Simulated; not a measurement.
# Sr2MoMgO6, PBE: a self-consistent calculation at fixed positions

Program: an electronic-structure code (development build), plane waves with its own PAW datasets. The cell matches entry 4001304 of the Crystallography Open Database, at 0.991 times its volume per atom. It carries a charge of -2 e.

## Input

Lengths are in Å, energies in eV and positions fractional. Keys for the starting density, mixing and convergence are left out.

```yaml
crystal:
  lattice:
    - [-0.001456, 5.554342, 0.0]
    - [5.553016, 0.0, 0.0]
    - [2.776468, 2.77565, -3.950615]
  atoms:
    - { symbol: Sr, position: [0.25154, 0.7515, 0.4998] }
    - { symbol: Sr, position: [0.74846, 0.2485, 0.5002] }
    - { symbol: Mo, position: [0.0, 0.0, 0.0] }
    - { symbol: Mg, position: [0.5, 0.5, 0.0] }
    - { symbol: O, position: [0.23148, 0.2408, 0.50606] }
    - { symbol: O, position: [0.76852, 0.7592, 0.49394] }
    - { symbol: O, position: [0.2188, 0.25862, 0.01536] }
    - { symbol: O, position: [0.7812, 0.74138, 0.98464] }
    - { symbol: O, position: [0.26686, 0.77728, 0.0164] }
    - { symbol: O, position: [0.73314, 0.22272, 0.9836] }
kpoints:
  mp_grid: { grid: [4, 4, 5], shift: [0.5, 0.5, 0.0] }
magnetization:
  spin_polarized: false
scf:
  occupations: { method: fermi_dirac }
  lower_state_search: "off"
hamiltonian:
  pseudopotentials: { kind: paw }
  xc: pbe
total_charge: -2
basis:
  ecutwfc: 420
```

## Result

- Free energy: -17359.3514 eV per cell, -1735.9351 eV per atom (its zero depends on the PAW datasets)
- Energy extrapolated to zero smearing: -17359.2469 eV per cell
- Valence electrons: 82
- k-points at the start of the run: 40
- Spin: not polarised

Electrons near each atom are the smooth valence density's integral over a sphere (radii in Å: Sr 1.40, Mo 1.40, Mg 1.40, O 0.95). The spheres may overlap, only waves up to 11 Å⁻¹ are summed, and the values aren't ionic charges.

| Atom | Electrons |
|---|---|
| Sr 1 | 8.17 |
| Sr 2 | 8.17 |
| Mo 3 | 14.02 |
| Mg 4 | 10.31 |
| O 5 | 5.80 |
| O 6 | 5.80 |
| O 7 | 5.81 |
| O 8 | 5.81 |
| O 9 | 5.81 |
| O 10 | 5.81 |

Long-wave Fourier components of the smooth valence density, as the integral over the cell of the density times exp(-iG·r), in electrons:

| h k l | d, Å | Re | Im |
|---|---|---|---|
| 1 0 0 | 4.545 | 4.21 | 0.00 |
| 0 1 1 | 4.544 | 3.09 | 0.00 |
| 1 0 1 | 4.543 | 0.17 | 0.00 |
| 0 1 0 | 4.543 | 4.13 | 0.00 |
| 0 0 1 | 3.951 | 15.7 | 0.00 |
| 1 -1 0 | 3.928 | 15.4 | 0.00 |
| 1 1 1 | 3.926 | 14.9 | 0.00 |
| 1 -1 -1 | 2.786 | 13.4 | 0.00 |
| 1 1 0 | 2.785 | 13.6 | 0.00 |
| 1 -1 1 | 2.785 | 13.7 | 0.00 |
| 1 1 2 | 2.785 | 12.8 | 0.00 |
| 2 0 1 | 2.777 | 14.4 | 0.00 |
| 0 2 1 | 2.776 | 14.7 | 0.00 |
| 1 0 -1 | 2.380 | 0.49 | 0.00 |

This state isn't known to be the ground state.
